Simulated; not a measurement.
# Ta8Co4, PBE: a self-consistent calculation at fixed positions

Program: an electronic-structure code (development build), plane waves with its own PAW datasets. The cell matches entry 1540918 of the Crystallography Open Database, at 1.041 times its volume per atom.

## Input

Lengths are in Å, energies in eV and positions fractional. Keys for the starting density, mixing and convergence are left out.

```yaml
crystal:
  lattice:
    - [5.230514, 0.0, 0.0]
    - [-2.615257, 4.529761, 0.0]
    - [0.0, 0.0, 10.438731]
  atoms:
    - { symbol: Ta, position: [0.333, 0.0, 0.0] }
    - { symbol: Ta, position: [0.667, 0.667, 0.0] }
    - { symbol: Ta, position: [0.0, 0.333, 0.0] }
    - { symbol: Ta, position: [0.667, 0.0, 0.5] }
    - { symbol: Ta, position: [0.333, 0.333, 0.5] }
    - { symbol: Ta, position: [0.0, 0.667, 0.5] }
    - { symbol: Ta, position: [0.0, 0.0, 0.25] }
    - { symbol: Ta, position: [0.0, 0.0, 0.75] }
    - { symbol: Co, position: [0.3333, 0.6667, 0.25] }
    - { symbol: Co, position: [0.3334, 0.6667, 0.75] }
    - { symbol: Co, position: [0.6667, 0.3333, 0.25] }
    - { symbol: Co, position: [0.6667, 0.3334, 0.75] }
kpoints:
  mp_grid: { grid: [4, 4, 2], shift: [0.0, 0.0, 0.0] }
magnetization:
  spin_polarized: false
scf:
  occupations: { method: fermi_dirac }
  lower_state_search: "off"
hamiltonian:
  pseudopotentials: { kind: paw }
  xc: pbe
basis:
  ecutwfc: 420
```

## Result

- Free energy: -99953.8660 eV per cell, -8329.4888 eV per atom (its zero depends on the PAW datasets)
- Energy extrapolated to zero smearing: -99953.4975 eV per cell
- Valence electrons: 172
- k-points at the start of the run: 14
- Spin: not polarised

Electrons near each atom are the smooth valence density's integral over a sphere (radii in Å: Ta 1.40, Co 1.39). The spheres may overlap, only waves up to 11 Å⁻¹ are summed, and the values aren't ionic charges.

| Atom | Electrons |
|---|---|
| Ta 1 | 10.96 |
| Ta 2 | 10.96 |
| Ta 3 | 10.96 |
| Ta 4 | 10.96 |
| Ta 5 | 10.96 |
| Ta 6 | 10.96 |
| Ta 7 | 10.77 |
| Ta 8 | 10.77 |
| Co 9 | 16.14 |
| Co 10 | 16.14 |
| Co 11 | 16.14 |
| Co 12 | 16.14 |

Long-wave Fourier components of the smooth valence density, as its integral over the cell times exp(-iG·r), in electrons:

| h k l | d, Å | Re | Im |
|---|---|---|---|
| 0 0 2 | 5.219 | -20.5 | 0.00 |
| 0 1 0 | 4.530 | -10.7 | 0.00 |
| 1 0 0 | 4.530 | -10.7 | 0.00 |
| 1 -1 0 | 4.530 | -10.7 | 0.00 |
| 0 1 2 | 3.421 | 12.0 | 0.00 |
| 0 1 -2 | 3.421 | 12.0 | 0.00 |
| 1 0 2 | 3.421 | 12.0 | 0.00 |
| 1 0 -2 | 3.421 | 12.0 | 0.00 |
| 1 -1 2 | 3.421 | 12.0 | 0.00 |
| 1 -1 -2 | 3.421 | 12.0 | 0.00 |
| 1 1 0 | 2.615 | 41.2 | -0.01 |
| 1 -2 0 | 2.615 | 41.2 | 0.01 |
| 2 -1 0 | 2.615 | 41.2 | -0.01 |
| 0 0 4 | 2.610 | 89.6 | 0.00 |

This state isn't known to be the ground state.
